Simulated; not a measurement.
# GaHSnCa, PBE with spin-orbit coupling: a self-consistent calculation at fixed positions

Program: an electronic-structure code (development build), plane waves with its own PAW datasets. The cell is a known structure type with other elements put in, then strained and with its atoms displaced. It was generated, and needn't be a real material.

## Input

Lengths are in Å, energies in eV and positions fractional. Keys for the starting density, mixing and convergence are left out.

```yaml
crystal:
  lattice:
    - [2.048715, 3.631066, 0.026949]
    - [-2.160983, 3.695884, 0.025996]
    - [0.001101, 0.035344, 4.983021]
  atoms:
    - { symbol: Ga, position: [0.686226, 0.651089, 0.57867] }
    - { symbol: H, position: [0.648464, 0.674599, 0.928845] }
    - { symbol: Sn, position: [0.347422, 0.34879, 0.475863] }
    - { symbol: Ca, position: [0.984159, 0.030817, 0.969444] }
kpoints:
  mp_grid: { grid: [5, 5, 4], shift: [0.0, 0.5, 0.0] }
magnetization:
  noncollinear: true
  spin_orbit: true
scf:
  occupations: { method: fermi_dirac, width: 0.1249 }
hamiltonian:
  pseudopotentials: { kind: paw_fr }
  xc: pbe
basis:
  ecutwfc: 420
```

## Result

- Free energy: -11643.2023 eV per cell, -2910.8006 eV per atom (its zero depends on the PAW datasets)
- Energy extrapolated to zero smearing: -11643.1997 eV per cell
- Valence electrons: 38
- k-points at the start of the run: 51
- Spin: spinor wavefunctions, with every site's spin moment under 0.01 μB

Electrons near each atom are the smooth valence density's integral over a sphere (radii in Å: Ga 1.40, H 0.66, Sn 1.40, Ca 1.40). The spheres may overlap, only waves up to 11 Å⁻¹ are summed, and the values aren't ionic charges.

| Atom | Electrons |
|---|---|
| Ga 1 | 12.48 |
| H 2 | 0.67 |
| Sn 3 | 12.59 |
| Ca 4 | 8.42 |

Long-wave Fourier components of the smooth valence density, as its integral over the cell times exp(-iG·r), in electrons:

| h k l | d, Å | Re | Im |
|---|---|---|---|
| 0 0 1 | 4.983 | -12.6 | 5.44 |
| 0 1 0 | 3.698 | -5.49 | -0.20 |
| 1 1 0 | 3.662 | -2.36 | -0.84 |
| 1 0 0 | 3.601 | -3.48 | 2.69 |
| 0 1 1 | 2.979 | 9.78 | -1.29 |
| 1 1 1 | 2.971 | 17.2 | -2.74 |
| 0 1 -1 | 2.960 | 18.8 | 0.42 |
| 1 1 -1 | 2.931 | 6.63 | -0.92 |
| 1 0 1 | 2.929 | 7.30 | 0.17 |
| 1 0 -1 | 2.908 | 17.8 | 0.30 |
| 0 0 2 | 2.491 | 15.7 | -2.55 |
| 1 2 0 | 2.140 | 17.0 | -2.16 |
| 1 -1 0 | 2.104 | 16.7 | -0.33 |
| 2 1 0 | 2.084 | 16.5 | -2.41 |

This state isn't known to be the ground state.
